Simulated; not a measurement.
# I2ORb4, PBE: a self-consistent calculation at fixed positions

Program: an electronic-structure code (development build), plane waves with its own PAW datasets. The cell is a known structure type with other elements put in, then strained and with its atoms displaced. It was generated, and needn't be a real material.

## Input

Lengths are in Å, energies in eV and positions fractional. Keys for the starting density, mixing and convergence are left out.

```yaml
crystal:
  lattice:
    - [-0.008943, 5.485408, 0.050216]
    - [5.548552, -0.008943, 0.00151]
    - [2.767412, 2.658676, -8.92899]
  atoms:
    - { symbol: I, position: [0.356059, 0.349628, 0.281782] }
    - { symbol: I, position: [0.640944, 0.646752, 0.713479] }
    - { symbol: O, position: [0.00376, 0.993635, 0.993252] }
    - { symbol: Rb, position: [0.150962, 0.157887, 0.694786] }
    - { symbol: Rb, position: [0.842523, 0.853629, 0.316544] }
    - { symbol: Rb, position: [0.497104, 0.003205, 0.002384] }
    - { symbol: Rb, position: [0.999883, 0.495654, 0.000214] }
kpoints:
  mp_grid: { grid: [4, 4, 2], shift: [0.5, 0.0, 0.5] }
magnetization:
  spin_polarized: false
scf:
  occupations: { method: fermi_dirac }
  lower_state_search: "off"
hamiltonian:
  pseudopotentials: { kind: paw }
  xc: pbe
basis:
  ecutwfc: 420
```

## Result

- Free energy: -28669.1278 eV per cell, -4095.5897 eV per atom (its zero depends on the PAW datasets)
- Energy extrapolated to zero smearing: -28669.1269 eV per cell
- Valence electrons: 76
- k-points at the start of the run: 16
- Spin: not polarised

Electrons near each atom are the smooth valence density's integral over a sphere (radii in Å: I 1.40, O 0.95, Rb 1.40). The spheres may overlap, only waves up to 11 Å⁻¹ are summed, and the values aren't ionic charges.

| Atom | Electrons |
|---|---|
| I 1 | 15.14 |
| I 2 | 15.14 |
| O 3 | 5.53 |
| Rb 4 | 7.48 |
| Rb 5 | 7.46 |
| Rb 6 | 7.50 |
| Rb 7 | 7.50 |

Long-wave Fourier components of the smooth valence density, as the integral over the cell of the density times exp(-iG·r), in electrons:

| h k l | d, Å | Re | Im |
|---|---|---|---|
| 0 0 1 | 8.954 | 9.47 | 0.25 |
| 0 1 0 | 5.301 | -3.27 | -0.57 |
| 0 1 1 | 5.299 | -5.57 | -0.93 |
| 1 0 0 | 5.271 | -4.27 | -0.28 |
| 1 0 1 | 5.218 | -4.51 | -0.45 |
| 0 0 2 | 4.477 | -14.9 | 0.15 |
| 1 0 -1 | 4.075 | 17.2 | -1.27 |
| 0 1 -1 | 4.065 | 17.6 | -0.26 |
| 0 1 2 | 4.063 | 16.6 | 2.36 |
| 1 0 2 | 4.003 | 16.9 | 1.82 |
| 1 -1 0 | 3.907 | 30.1 | 0.17 |
| 1 1 1 | 3.894 | 30.0 | 0.58 |
| 1 -1 -1 | 3.597 | -13.1 | -0.99 |
| 1 1 0 | 3.589 | -14.6 | -0.12 |

This state isn't known to be the ground state.
